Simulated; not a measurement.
# Ti2Te4, a composed functional: a self-consistent calculation at fixed positions

Program: an electronic-structure code (development build), plane waves with its own PAW datasets. The cell is a known structure type with other elements put in, at an estimated volume. It was generated, and needn't be a real material.

## Input

Lengths are in Å, energies in eV and positions fractional. Keys for the starting density, mixing and convergence are left out.

```yaml
crystal:
  lattice:
    - [1.733054, 3.001734, 0.0]
    - [-1.733054, 3.001734, 0.0]
    - [0.0, 0.0, 13.754116]
  atoms:
    - { symbol: Ti, position: [0.3333, 0.3334, 0.25], spin: 1.0 }
    - { symbol: Ti, position: [0.6666, 0.6667, 0.75], spin: 1.0 }
    - { symbol: Te, position: [0.3333, 0.3334, 0.625], spin: 0.0 }
    - { symbol: Te, position: [0.6666, 0.6667, 0.125], spin: 0.0 }
    - { symbol: Te, position: [0.3333, 0.3334, 0.875], spin: 0.0 }
    - { symbol: Te, position: [0.6667, 0.6667, 0.375], spin: 0.0 }
kpoints:
  mp_grid: { grid: [4, 4, 1], shift: [0, 0, 0] }
magnetization:
  spin_polarized: true
scf:
  occupations: { method: gaussian, width: 0.2065 }
hamiltonian:
  pseudopotentials: { kind: paw }
  xc:
    exchange: pbe
    correlation: pbe
    exx: { coeff: 0.109, omega: 0.234 }
basis:
  ecutwfc: 420
```

## Result

The hybrid ran on the mesh above. Its free energy and density were then corrected to a 6×6×2 mesh, by adding the change that a PBE run showed between the two meshes.

- Free energy: -32928.7684 eV per cell, -5488.1281 eV per atom (its zero depends on the PAW datasets)
- Valence electrons: 88
- k-points at the start of the run: 10
- Spin: collinear, with every site's spin moment under 0.01 μB

Electrons near each atom are the smooth valence density's integral over a sphere (radii in Å: Ti 1.40, Te 1.40). The spheres may overlap, only waves up to 11 Å⁻¹ are summed, and the values aren't ionic charges.

| Atom | Electrons |
|---|---|
| Ti 1 | 11.22 |
| Ti 2 | 11.22 |
| Te 3 | 14.30 |
| Te 4 | 14.30 |
| Te 5 | 14.30 |
| Te 6 | 14.30 |

Long-wave Fourier components of the smooth valence density, as its integral over the cell times exp(-iG·r), in electrons:

| h k l | d, Å | Re | Im |
|---|---|---|---|
| 0 0 2 | 6.877 | -21.4 | 0.00 |
| 0 0 4 | 3.438 | -25.9 | 0.00 |
| 1 0 0 | 3.002 | -26.3 | -0.01 |
| 0 1 0 | 3.002 | -26.3 | 0.01 |
| 1 1 0 | 3.002 | -26.3 | 0.00 |
| 1 0 1 | 2.933 | 10.2 | 0.00 |
| 1 0 -1 | 2.933 | -10.2 | 0.00 |
| 0 1 1 | 2.933 | 10.2 | 0.00 |
| 0 1 -1 | 2.933 | -10.2 | 0.00 |
| 1 1 1 | 2.933 | -10.2 | 0.00 |
| 1 1 -1 | 2.933 | 10.2 | -0.01 |
| 1 0 2 | 2.751 | 6.82 | 0.01 |
| 1 0 -2 | 2.751 | 6.83 | 0.00 |
| 0 1 2 | 2.751 | 6.83 | 0.00 |

This state isn't known to be the ground state.
